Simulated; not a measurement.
# Os2Hg2Si2, r2SCAN: a self-consistent calculation at fixed positions

Program: an electronic-structure code (development build), plane waves with its own PAW datasets. The cell is a known structure type with other elements put in, at an estimated volume. It was generated, and needn't be a real material.

## Input

Lengths are in Å, energies in eV and positions fractional. Keys for the starting density, mixing and convergence are left out.

```yaml
crystal:
  lattice:
    - [4.122007, 0.0, 0.0]
    - [0.0, 4.122007, 0.0]
    - [0.0, 0.0, 6.765125]
  atoms:
    - { symbol: Os, position: [0.75, 0.25, 0.0] }
    - { symbol: Os, position: [0.25, 0.75, 0.0] }
    - { symbol: Hg, position: [0.25, 0.25, 0.676] }
    - { symbol: Hg, position: [0.75, 0.75, 0.324] }
    - { symbol: Si, position: [0.25, 0.25, 0.173] }
    - { symbol: Si, position: [0.75, 0.75, 0.827] }
kpoints:
  mp_grid: { grid: [5, 5, 3], shift: [0.5, 0.5, 0.0] }
magnetization:
  spin_polarized: false
scf:
  occupations: { method: fermi_dirac }
  lower_state_search: "off"
hamiltonian:
  pseudopotentials: { kind: paw }
  xc: r2scan
basis:
  ecutwfc: 500
```

## Result

- Free energy: -51727.1141 eV per cell, -8621.1857 eV per atom (its zero depends on the PAW datasets)
- Energy extrapolated to zero smearing: -51727.0698 eV per cell
- Valence electrons: 80
- k-points at the start of the run: 12
- Spin: not polarised

Electrons near each atom are the smooth valence density's integral over a sphere (radii in Å: Os 1.40, Hg 1.40, Si 1.40). The spheres may overlap, only waves up to 11 Å⁻¹ are summed, and the values aren't ionic charges.

| Atom | Electrons |
|---|---|
| Os 1 | 15.24 |
| Os 2 | 15.24 |
| Hg 3 | 18.52 |
| Hg 4 | 18.52 |
| Si 5 | 3.94 |
| Si 6 | 3.94 |

Long-wave Fourier components of the smooth valence density, as its integral over the cell times exp(-iG·r), in electrons:

| h k l | d, Å | Re | Im |
|---|---|---|---|
| 0 0 1 | 6.765 | 15.1 | 0.00 |
| 0 1 1 | 3.520 | 22.4 | 0.00 |
| 0 1 -1 | 3.520 | -22.4 | 0.00 |
| 1 0 1 | 3.520 | 22.4 | 0.00 |
| 1 0 -1 | 3.520 | -22.4 | 0.00 |
| 0 0 2 | 3.383 | 2.66 | 0.00 |
| 1 1 0 | 2.915 | -8.53 | 0.00 |
| 1 -1 0 | 2.915 | 8.53 | 0.00 |
| 1 1 1 | 2.677 | 25.5 | 0.00 |
| 1 1 -1 | 2.677 | 25.5 | 0.00 |
| 1 -1 1 | 2.677 | -25.5 | 0.00 |
| 1 -1 -1 | 2.677 | -25.5 | 0.00 |
| 0 1 2 | 2.615 | -18.9 | 0.00 |
| 0 1 -2 | 2.615 | 18.9 | 0.00 |

This state isn't known to be the ground state.
